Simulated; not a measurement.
# PuSb, PBE +U with spin-orbit coupling: a self-consistent calculation at fixed positions

Program: an electronic-structure code (development build), plane waves with its own PAW datasets. The cell is a known structure type with other elements put in, at an estimated volume. It was generated, and needn't be a real material.

## Input

Lengths are in Å, energies in eV and positions fractional. Keys for the starting density, mixing and convergence are left out.

```yaml
crystal:
  lattice:
    - [0.0, 3.17485032, 3.17485032]
    - [3.17485032, 0.0, 3.17485032]
    - [3.17485032, 3.17485032, 0.0]
  atoms:
    - { symbol: Pu, position: [0.0, 0.0, 0.0] }
    - { symbol: Sb, position: [0.5, 0.5, 0.5] }
kpoints:
  mp_grid: { grid: [5, 5, 5], shift: [0.0, 0.0, 0.0] }
magnetization:
  noncollinear: true
  spin_orbit: true
scf:
  occupations: { method: gaussian, width: 0.0135 }
hamiltonian:
  pseudopotentials: { kind: paw_fr }
  xc: pbe
  hubbard:
    projectors: all-electron-ortho-atomic
    sites: [{ species: Pu, l: f, u: 7.88, j: 0.5 }]
basis:
  ecutwfc: 420
```

## Result

- Free energy: -21656.5172 eV per cell, -10828.2586 eV per atom (its zero depends on the PAW datasets)
- Energy extrapolated to zero smearing: -21656.5165 eV per cell
- Valence electrons: 31
- k-points at the start of the run: 10
- Spin: spinor wavefunctions, with every site's spin moment under 0.01 μB

Electrons near each atom are the smooth valence density's integral over a sphere (radii in Å: Pu 1.40, Sb 1.40). The spheres may overlap, only waves up to 11 Å⁻¹ are summed, and the values aren't ionic charges.

| Atom | Electrons |
|---|---|
| Pu 1 | 13.35 |
| Sb 2 | 13.24 |

Eigenvalues of the Hubbard occupation matrices (spin and orbital together):

- Pu 1 5f: 0.00 0.00 0.01 0.01 0.01 0.01 0.01 0.01 0.95 0.95 0.95 0.95 0.98 0.98

Long-wave Fourier components of the smooth valence density, as the integral over the cell of the density times exp(-iG·r), in electrons:

| h k l | d, Å | Re | Im |
|---|---|---|---|
| 0 1 0 | 3.666 | -0.93 | 0.00 |
| 1 0 0 | 3.666 | -0.93 | 0.00 |
| 0 0 1 | 3.666 | -0.93 | 0.00 |
| 1 1 1 | 3.666 | -0.93 | 0.00 |
| 0 1 1 | 3.175 | 17.4 | 0.00 |
| 1 0 1 | 3.175 | 17.4 | 0.00 |
| 1 1 0 | 3.175 | 17.4 | 0.00 |
| 0 1 -1 | 2.245 | 11.5 | 0.00 |
| 1 0 -1 | 2.245 | 11.5 | 0.00 |
| 1 2 1 | 2.245 | 11.5 | 0.00 |
| 1 -1 0 | 2.245 | 11.5 | 0.00 |
| 2 1 1 | 2.245 | 11.5 | 0.00 |
| 1 1 2 | 2.245 | 11.5 | 0.00 |
| 1 2 0 | 1.915 | -2.20 | 0.00 |

A later search on this cell and these settings reached a state 714 meV per atom lower, so the state above isn't the ground state. An open f shell has many self-consistent states, and a run often ends in a higher one.
